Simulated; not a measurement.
# TbPd3, PBE: a self-consistent calculation at fixed positions

Program: an electronic-structure code (development build), plane waves with its own PAW datasets. The cell is a known structure type with other elements put in, at an estimated volume. It was generated, and needn't be a real material.

## Input

Lengths are in Å, energies in eV and positions fractional. Keys for the starting density, mixing and convergence are left out.

```yaml
crystal:
  lattice:
    - [4.11949683, 0.0, 0.0]
    - [0.0, 4.11949683, 0.0]
    - [0.0, 0.0, 4.11949683]
  atoms:
    - { symbol: Tb, position: [0.0, 0.0, 0.0] }
    - { symbol: Pd, position: [0.0, 0.5, 0.5] }
    - { symbol: Pd, position: [0.5, 0.0, 0.5] }
    - { symbol: Pd, position: [0.5, 0.5, 0.0] }
kpoints:
  mp_grid: { grid: [5, 5, 5], shift: [0.5, 0.5, 0.5] }
magnetization:
  spin_polarized: true
scf:
  occupations: { method: fermi_dirac, width: 0.0219 }
hamiltonian:
  pseudopotentials: { kind: paw }
  xc: pbe
basis:
  ecutwfc: 420
```

## Result

- Free energy: -30865.5472 eV per cell, -7716.3868 eV per atom (its zero depends on the PAW datasets)
- Energy extrapolated to zero smearing: -30865.5440 eV per cell
- Valence electrons: 73
- k-points at the start of the run: 63 (the crystal's symmetry wasn't imposed)
- Spin: collinear
- Total spin moment of the cell: about 6.2 μB

Electrons near each atom are the smooth valence density's integral over a sphere (radii in Å: Tb 1.40, Pd 1.40). The spheres may overlap, only waves up to 11 Å⁻¹ are summed, and the values aren't ionic charges. The spin moments are the program's own, from other spheres that don't overlap.

| Atom | Electrons | Spin moment, μB |
|---|---|---|
| Tb 1 | 16.88 | 5.98 |
| Pd 2 | 17.32 | 0.04 |
| Pd 3 | 17.32 | 0.04 |
| Pd 4 | 17.32 | 0.04 |

Long-wave Fourier components of the smooth valence density, as its integral over the cell times exp(-iG·r), in electrons:

| h k l | d, Å | Re | Im |
|---|---|---|---|
| 0 0 1 | 4.120 | -0.10 | 0.00 |
| 0 1 0 | 4.120 | -0.10 | 0.00 |
| 1 0 0 | 4.120 | -0.10 | 0.00 |
| 0 1 1 | 2.913 | -0.15 | 0.00 |
| 0 1 -1 | 2.913 | -0.15 | 0.00 |
| 1 0 1 | 2.913 | -0.15 | 0.00 |
| 1 0 -1 | 2.913 | -0.15 | 0.00 |
| 1 1 0 | 2.913 | -0.15 | 0.00 |
| 1 -1 0 | 2.913 | -0.15 | 0.00 |
| 1 1 1 | 2.378 | 37.2 | 0.00 |
| 1 1 -1 | 2.378 | 37.2 | 0.00 |
| 1 -1 1 | 2.378 | 37.2 | 0.00 |
| 1 -1 -1 | 2.378 | 37.2 | 0.00 |
| 0 0 2 | 2.060 | 31.1 | 0.00 |

This state isn't known to be the ground state. An open f shell has many self-consistent states, and a run often ends in a higher one.
